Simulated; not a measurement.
# F6VCs2, PBEsol: a self-consistent calculation at fixed positions

Program: an electronic-structure code (development build), plane waves with its own PAW datasets. The cell is a known structure type with other elements put in, at an estimated volume. It was generated, and needn't be a real material.

## Input

Lengths are in Å, energies in eV and positions fractional. Keys for the starting density, mixing and convergence are left out.

```yaml
crystal:
  lattice:
    - [0.0, 4.46017965, 4.46017965]
    - [4.46017965, 0.0, 4.46017965]
    - [4.46017965, 4.46017965, 0.0]
  atoms:
    - { symbol: F, position: [0.808, 0.192, 0.192] }
    - { symbol: F, position: [0.192, 0.808, 0.192] }
    - { symbol: F, position: [0.192, 0.808, 0.808] }
    - { symbol: F, position: [0.808, 0.192, 0.808] }
    - { symbol: F, position: [0.192, 0.192, 0.808] }
    - { symbol: F, position: [0.808, 0.808, 0.192] }
    - { symbol: V, position: [0.0, 0.0, 0.0] }
    - { symbol: Cs, position: [0.25, 0.25, 0.25] }
    - { symbol: Cs, position: [0.75, 0.75, 0.75] }
kpoints:
  mp_grid: { grid: [4, 4, 4], shift: [0.0, 0.0, 0.0] }
magnetization:
  spin_polarized: false
scf:
  occupations: { method: fermi_dirac }
  lower_state_search: "off"
hamiltonian:
  pseudopotentials: { kind: paw }
  xc: pbesol
basis:
  ecutwfc: 420
```

## Result

- Free energy: -18867.8179 eV per cell, -2096.4242 eV per atom (its zero depends on the PAW datasets)
- Energy extrapolated to zero smearing: -18867.6862 eV per cell
- Valence electrons: 73
- k-points at the start of the run: 8
- Spin: not polarised

Electrons near each atom are the smooth valence density's integral over a sphere (radii in Å: F 0.96, V 1.40, Cs 1.40). The spheres may overlap, only waves up to 11 Å⁻¹ are summed, and the values aren't ionic charges.

| Atom | Electrons |
|---|---|
| F 1 | 6.79 |
| F 2 | 6.79 |
| F 3 | 6.79 |
| F 4 | 6.79 |
| F 5 | 6.79 |
| F 6 | 6.79 |
| V 7 | 16.53 |
| Cs 8 | 6.69 |
| Cs 9 | 6.69 |

Long-wave Fourier components of the smooth valence density, as the integral over the cell of the density times exp(-iG·r), in electrons:

| h k l | d, Å | Re | Im |
|---|---|---|---|
| 0 0 1 | 5.150 | 24.6 | 0.00 |
| 0 1 0 | 5.150 | 24.6 | 0.00 |
| 1 0 0 | 5.150 | 24.6 | 0.00 |
| 1 1 1 | 5.150 | 24.6 | 0.00 |
| 0 1 1 | 4.460 | 15.5 | 0.00 |
| 1 0 1 | 4.460 | 15.5 | 0.00 |
| 1 1 0 | 4.460 | 15.5 | 0.00 |
| 0 1 -1 | 3.154 | 9.50 | 0.00 |
| 1 0 -1 | 3.154 | 9.50 | 0.00 |
| 1 1 2 | 3.154 | 9.50 | 0.00 |
| 1 2 1 | 3.154 | 9.50 | 0.00 |
| 1 -1 0 | 3.154 | 9.50 | 0.00 |
| 2 1 1 | 3.154 | 9.50 | 0.00 |
| 0 1 2 | 2.690 | 5.72 | 0.00 |

This state isn't known to be the ground state.
